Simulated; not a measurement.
# Al4P4, PBE: a self-consistent calculation at fixed positions

Program: an electronic-structure code (development build), plane waves with its own PAW datasets. The cell is strained, with displaced atoms. It was generated, and needn't be a real material.

## Input

Lengths are in Å, energies in eV and positions fractional. Keys for the starting density, mixing and convergence are left out.

```yaml
crystal:
  lattice:
    - [-2.750543, -0.006608, 2.735533]
    - [2.675491, -5.451256, 2.673697]
    - [2.799518, 5.562066, 2.771291]
  atoms:
    - { symbol: Al, position: [0.02191, 0.991729, 0.016444] }
    - { symbol: Al, position: [0.942638, 0.505587, 0.50269] }
    - { symbol: Al, position: [0.564088, 0.012813, 0.491133] }
    - { symbol: Al, position: [0.452486, 0.481409, 0.006116] }
    - { symbol: P, position: [0.054009, 0.145768, 0.35939] }
    - { symbol: P, position: [0.996695, 0.638566, 0.890039] }
    - { symbol: P, position: [0.50807, 0.135857, 0.885421] }
    - { symbol: P, position: [0.49171, 0.614893, 0.367003] }
kpoints:
  mp_grid: { grid: [5, 3, 3], shift: [0.5, 0.0, 0.0] }
magnetization:
  spin_polarized: false
scf:
  occupations: { method: fermi_dirac }
  lower_state_search: "off"
hamiltonian:
  pseudopotentials: { kind: paw }
  xc: pbe
basis:
  ecutwfc: 420
```

## Result

- Free energy: -5176.5397 eV per cell, -647.0675 eV per atom (its zero depends on the PAW datasets)
- Energy extrapolated to zero smearing: -5176.5397 eV per cell
- Valence electrons: 32
- k-points at the start of the run: 23
- Spin: not polarised

Electrons near each atom are the smooth valence density's integral over a sphere (radii in Å: Al 1.40, P 1.39). The spheres may overlap, only waves up to 11 Å⁻¹ are summed, and the values aren't ionic charges.

| Atom | Electrons |
|---|---|
| Al 1 | 2.47 |
| Al 2 | 2.34 |
| Al 3 | 2.07 |
| Al 4 | 2.45 |
| P 5 | 4.83 |
| P 6 | 4.74 |
| P 7 | 4.74 |
| P 8 | 4.76 |

Long-wave Fourier components of the smooth valence density, as its integral over the cell times exp(-iG·r), in electrons:

| h k l | d, Å | Re | Im |
|---|---|---|---|
| 0 0 1 | 6.407 | 0.93 | -1.24 |
| 0 1 0 | 6.237 | -0.53 | -0.69 |
| 0 1 -1 | 5.505 | 0.89 | 0.07 |
| 1 0 0 | 3.879 | -0.08 | -0.57 |
| 0 1 1 | 3.860 | 0.01 | 0.37 |
| 0 1 -2 | 3.352 | -0.49 | 0.52 |
| 1 0 -1 | 3.328 | 0.89 | -0.06 |
| 1 0 1 | 3.309 | -0.49 | -0.16 |
| 1 -1 0 | 3.298 | 0.64 | -0.62 |
| 1 1 0 | 3.290 | -0.27 | 0.19 |
| 0 2 -1 | 3.278 | 0.06 | 0.24 |
| 0 0 2 | 3.204 | 2.54 | 8.37 |
| 1 1 -1 | 3.176 | 3.29 | 8.25 |
| 1 -1 1 | 3.166 | 2.06 | -8.40 |

This state isn't known to be the ground state.
